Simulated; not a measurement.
# NaCu2S2, a composed functional: a self-consistent calculation at fixed positions

Program: an electronic-structure code (development build), plane waves with its own PAW datasets. The cell is a known structure type with other elements put in, at an estimated volume. It was generated, and needn't be a real material.

## Input

Lengths are in Å, energies in eV and positions fractional. Keys for the starting density, mixing and convergence are left out.

```yaml
crystal:
  lattice:
    - [-2.58277426, 2.59556471, 0.0]
    - [2.58277426, 0.0, 6.23218896]
    - [2.58277426, 2.59556471, 0.0]
  atoms:
    - { symbol: Na, position: [0.5, 0.0, 0.5], spin: 0.0 }
    - { symbol: Cu, position: [0.25, 0.5, 0.25], spin: 1.0 }
    - { symbol: Cu, position: [0.75, 0.5, 0.75], spin: 1.0 }
    - { symbol: S, position: [0.1428, 0.2856, 0.8572], spin: 0.0 }
    - { symbol: S, position: [0.8572, 0.7144, 0.1428], spin: 0.0 }
kpoints:
  mp_grid: { grid: [5, 3, 5], shift: [0, 0, 0] }
magnetization:
  spin_polarized: true
scf:
  occupations: { method: fermi_dirac }
hamiltonian:
  pseudopotentials: { kind: paw }
  xc: { exchange: pbe, correlation: pbe, exx: { coeff: 0.331 } }
basis:
  ecutwfc: 420
```

## Result

- Free energy: -16543.1747 eV per cell, -3308.6349 eV per atom (its zero depends on the PAW datasets)
- Energy extrapolated to zero smearing: -16543.1700 eV per cell
- Valence electrons: 59
- k-points at the start of the run: 24
- Spin: collinear, with every site's spin moment under 0.01 μB

Electrons near each atom are the smooth valence density's integral over a sphere (radii in Å: Na 1.40, Cu 1.40, S 1.32). The spheres may overlap, only waves up to 11 Å⁻¹ are summed, and the values aren't ionic charges.

| Atom | Electrons |
|---|---|
| Na 1 | 8.10 |
| Cu 2 | 19.14 |
| Cu 3 | 19.14 |
| S 4 | 5.52 |
| S 5 | 5.52 |

Long-wave Fourier components of the smooth valence density, as its integral over the cell times exp(-iG·r), in electrons:

| h k l | d, Å | Re | Im |
|---|---|---|---|
| 0 1 0 | 6.232 | -29.5 | 0.00 |
| 0 0 1 | 3.513 | -2.84 | 0.00 |
| 1 0 0 | 3.513 | -2.84 | 0.00 |
| 1 -1 0 | 3.513 | -2.84 | 0.00 |
| 0 1 1 | 3.513 | -2.84 | 0.00 |
| 0 2 0 | 3.116 | 31.4 | 0.00 |
| 0 1 -1 | 2.747 | -10.3 | 0.00 |
| 1 1 0 | 2.747 | -10.3 | 0.00 |
| 1 -2 0 | 2.747 | -10.3 | 0.00 |
| 0 2 1 | 2.747 | -10.3 | 0.00 |
| 1 0 1 | 2.596 | -17.1 | 0.00 |
| 1 -1 -1 | 2.583 | -17.0 | 0.00 |
| 1 1 1 | 2.396 | 31.3 | 0.00 |
| 1 -1 1 | 2.396 | 31.3 | 0.00 |

This state isn't known to be the ground state.
